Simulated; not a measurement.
# Si2S2Hf2, Hartree-Fock: a self-consistent calculation at fixed positions

Program: an electronic-structure code (development build), plane waves with its own PAW datasets. The cell is strained, with displaced atoms. It was generated, and needn't be a real material.

## Input

Lengths are in Å, energies in eV and positions fractional. Keys for the starting density, mixing and convergence are left out.

```yaml
crystal:
  lattice:
    - [3.66278, -0.035599, 0.009551]
    - [-0.035599, 3.627156, -0.007593]
    - [0.021707, -0.017257, 8.208547]
  atoms:
    - { symbol: Si, position: [0.96271, 0.9978, 0.026725] }
    - { symbol: Si, position: [0.524951, 0.627971, 0.016159] }
    - { symbol: S, position: [0.898468, 0.469434, 0.595446] }
    - { symbol: S, position: [0.512852, 0.989573, 0.423295] }
    - { symbol: Hf, position: [0.08807, 0.439167, 0.2563] }
    - { symbol: Hf, position: [0.448937, 0.920624, 0.726475] }
kpoints:
  mp_grid: { grid: [3, 3, 1], shift: [0, 0, 0] }
magnetization:
  spin_polarized: false
scf:
  occupations: { method: gaussian, width: 0.0447 }
hamiltonian:
  pseudopotentials: { kind: paw }
  xc: hf
basis:
  ecutwfc: 420
```

## Result

The hybrid ran on the mesh above. Its free energy and density were then corrected to a 5×5×3 mesh, by adding the change that a PBE run showed between the two meshes.

- Free energy: -34219.0923 eV per cell, -5703.1820 eV per atom (its zero depends on the PAW datasets)
- Valence electrons: 72
- k-points at the start of the run: 5
- Spin: not polarised

Electrons near each atom are the smooth valence density's integral over a sphere (radii in Å: Si 1.40, S 1.32, Hf 1.40). The spheres may overlap, only waves up to 11 Å⁻¹ are summed, and the values aren't ionic charges.

| Atom | Electrons |
|---|---|
| Si 1 | 3.92 |
| Si 2 | 3.86 |
| S 3 | 5.55 |
| S 4 | 5.59 |
| Hf 5 | 23.72 |
| Hf 6 | 23.62 |

Long-wave Fourier components of the smooth valence density, as the integral over the cell of the density times exp(-iG·r), in electrons:

| h k l | d, Å | Re | Im |
|---|---|---|---|
| 0 0 1 | 8.208 | -6.99 | -0.64 |
| 0 0 2 | 4.104 | -32.0 | -5.86 |
| 1 0 0 | 3.662 | -2.58 | -13.2 |
| 0 1 0 | 3.627 | -0.48 | 2.90 |
| 1 0 1 | 3.351 | -2.19 | -30.1 |
| 1 0 -1 | 3.338 | 7.53 | 30.0 |
| 0 1 -1 | 3.322 | 13.4 | -29.1 |
| 0 1 1 | 3.312 | -16.5 | 29.8 |
| 1 0 2 | 2.740 | 0.78 | 16.0 |
| 0 0 3 | 2.736 | 10.3 | 0.66 |
| 1 0 -2 | 2.725 | -0.12 | 12.3 |
| 0 1 -2 | 2.723 | -0.06 | 0.73 |
| 0 1 2 | 2.712 | 4.40 | -2.39 |
| 1 -1 0 | 2.602 | -27.0 | 15.5 |

This state isn't known to be the ground state.
